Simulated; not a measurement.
# Nb2Cr4Os4Ga8, r2SCAN: a self-consistent calculation at fixed positions

Program: an electronic-structure code (development build), plane waves with its own PAW datasets. The cell is a stack of two films. It was generated, and needn't be a real material.

## Input

Lengths are in Å, energies in eV and positions fractional. Keys for the starting density, mixing and convergence are left out.

```yaml
crystal:
  lattice:
    - [4.879561, -0.011397, -0.037796]
    - [2.422928, 4.283452, -0.037447]
    - [-0.103097, -0.058651, 13.385368]
  atoms:
    - { symbol: Nb, position: [0.774461, 0.270386, 0.04868] }
    - { symbol: Nb, position: [0.155456, 0.609553, 0.128828] }
    - { symbol: Cr, position: [0.649306, 0.117132, 0.26397] }
    - { symbol: Cr, position: [0.446562, 0.968397, 0.100388] }
    - { symbol: Cr, position: [0.676616, 0.60924, 0.265807] }
    - { symbol: Cr, position: [0.209497, 0.088686, 0.256168] }
    - { symbol: Os, position: [0.859415, 0.794814, 0.416594] }
    - { symbol: Os, position: [0.822148, 0.266591, 0.737973] }
    - { symbol: Os, position: [0.35997, 0.774723, 0.566031] }
    - { symbol: Os, position: [0.389039, 0.238669, 0.896296] }
    - { symbol: Ga, position: [0.487872, 0.470903, 0.412048] }
    - { symbol: Ga, position: [0.531598, 0.939088, 0.743673] }
    - { symbol: Ga, position: [0.172889, 0.152394, 0.423646] }
    - { symbol: Ga, position: [0.201412, 0.611719, 0.737133] }
    - { symbol: Ga, position: [0.703144, 0.133749, 0.578485] }
    - { symbol: Ga, position: [0.68164, 0.646436, 0.898202] }
    - { symbol: Ga, position: [0.000978, 0.435992, 0.566635] }
    - { symbol: Ga, position: [0.012731, 0.973491, 0.900355] }
kpoints:
  mp_grid: { grid: [4, 4, 2], shift: [0.5, 0.5, 0.0] }
magnetization:
  spin_polarized: false
scf:
  occupations: { method: fermi_dirac }
  lower_state_search: "off"
hamiltonian:
  pseudopotentials: { kind: paw }
  xc: r2scan
basis:
  ecutwfc: 500
```

## Result

- Free energy: -98563.5374 eV per cell, -5475.7521 eV per atom (its zero depends on the PAW datasets)
- Energy extrapolated to zero smearing: -98563.3488 eV per cell
- Valence electrons: 250
- k-points at the start of the run: 16
- Spin: not polarised

Electrons near each atom are the smooth valence density's integral over a sphere (radii in Å: Nb 1.40, Cr 1.40, Os 1.40, Ga 1.40). The spheres may overlap, only waves up to 11 Å⁻¹ are summed, and the values aren't ionic charges.

| Atom | Electrons |
|---|---|
| Nb 1 | 11.38 |
| Nb 2 | 11.12 |
| Cr 3 | 13.84 |
| Cr 4 | 13.46 |
| Cr 5 | 13.74 |
| Cr 6 | 13.89 |
| Os 7 | 14.86 |
| Os 8 | 14.91 |
| Os 9 | 14.83 |
| Os 10 | 14.85 |
| Ga 11 | 12.48 |
| Ga 12 | 12.40 |
| Ga 13 | 12.55 |
| Ga 14 | 12.19 |
| Ga 15 | 12.46 |
| Ga 16 | 12.27 |
| Ga 17 | 12.40 |
| Ga 18 | 12.39 |

Long-wave Fourier components of the smooth valence density, as its integral over the cell times exp(-iG·r), in electrons:

| h k l | d, Å | Re | Im |
|---|---|---|---|
| 0 0 1 | 13.384 | -13.8 | 0.59 |
| 0 0 2 | 6.692 | -8.72 | 10.7 |
| 0 0 3 | 4.461 | -11.0 | 6.57 |
| 0 1 0 | 4.289 | 15.7 | -9.74 |
| 1 0 0 | 4.253 | -16.3 | 9.84 |
| 1 1 0 | 4.229 | -1.34 | -8.92 |
| 0 1 -1 | 4.095 | 8.81 | 1.57 |
| 0 1 1 | 4.074 | 8.49 | -9.82 |
| 1 0 -1 | 4.064 | -5.77 | -5.74 |
| 1 1 -1 | 4.054 | 3.83 | -9.99 |
| 1 0 1 | 4.042 | -8.38 | 6.83 |
| 1 1 1 | 4.013 | -9.88 | 11.7 |
| 0 1 -2 | 3.625 | -7.85 | -0.63 |
| 1 1 -2 | 3.604 | 6.07 | 4.95 |

This state isn't known to be the ground state.
